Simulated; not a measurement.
# I6Y2, r2SCAN: a self-consistent calculation at fixed positions

Program: an electronic-structure code (development build), plane waves with its own PAW datasets. The cell is a known structure type with other elements put in, then strained and with its atoms displaced. It was generated, and needn't be a real material.

## Input

Lengths are in Å, energies in eV and positions fractional. Keys for the starting density, mixing and convergence are left out.

```yaml
crystal:
  lattice:
    - [4.239064, 6.517153, 0.041431]
    - [4.161415, -6.466807, -0.060437]
    - [0.013051, -0.045355, -5.801837]
  atoms:
    - { symbol: I, position: [0.812255, 0.180917, 0.780783] }
    - { symbol: I, position: [0.211611, 0.833628, 0.199116] }
    - { symbol: "Y", position: [0.398831, 0.69556, 0.789005] }
    - { symbol: "Y", position: [0.630195, 0.375402, 0.233103] }
    - { symbol: I, position: [0.32856, 0.132274, 0.721834] }
    - { symbol: I, position: [0.685573, 0.919159, 0.246581] }
    - { symbol: I, position: [0.089053, 0.27731, 0.286724] }
    - { symbol: I, position: [0.913256, 0.75444, 0.788135] }
kpoints:
  mp_grid: { grid: [3, 3, 3], shift: [0.5, 0.0, 0.5] }
magnetization:
  spin_polarized: false
scf:
  occupations: { method: fermi_dirac, width: 0.0347 }
  lower_state_search: "off"
hamiltonian:
  pseudopotentials: { kind: paw }
  xc: r2scan
basis:
  ecutwfc: 500
```

## Result

- Free energy: -52890.5460 eV per cell, -6611.3182 eV per atom (its zero depends on the PAW datasets)
- Energy extrapolated to zero smearing: -52890.5457 eV per cell
- Valence electrons: 124
- k-points at the start of the run: 14
- Spin: not polarised

Electrons near each atom are the smooth valence density's integral over a sphere (radii in Å: I 1.40, Y 1.40). The spheres may overlap, only waves up to 11 Å⁻¹ are summed, and the values aren't ionic charges.

| Atom | Electrons |
|---|---|
| I 1 | 15.08 |
| I 2 | 15.11 |
| Y 3 | 8.47 |
| Y 4 | 8.43 |
| I 5 | 15.06 |
| I 6 | 15.07 |
| I 7 | 15.05 |
| I 8 | 15.05 |

Long-wave Fourier components of the smooth valence density, as the integral over the cell of the density times exp(-iG·r), in electrons:

| h k l | d, Å | Re | Im |
|---|---|---|---|
| 1 0 0 | 7.091 | 8.97 | 0.91 |
| 0 1 0 | 7.014 | 26.3 | -2.18 |
| 1 -1 0 | 6.491 | -3.54 | 2.32 |
| 0 0 1 | 5.801 | 8.18 | 0.03 |
| 1 0 -1 | 4.500 | 6.24 | 3.07 |
| 0 1 1 | 4.498 | 3.04 | 12.1 |
| 1 0 1 | 4.480 | -3.97 | 3.68 |
| 0 1 -1 | 4.443 | -0.45 | 8.66 |
| 1 -1 -1 | 4.360 | -21.5 | -6.43 |
| 1 -1 1 | 4.292 | 10.7 | 0.42 |
| 1 1 0 | 4.200 | -0.07 | -0.86 |
| 2 -1 0 | 3.866 | -14.4 | 2.73 |
| 1 -2 0 | 3.828 | -15.8 | 4.66 |
| 2 0 0 | 3.546 | -20.9 | 3.62 |

This state isn't known to be the ground state.
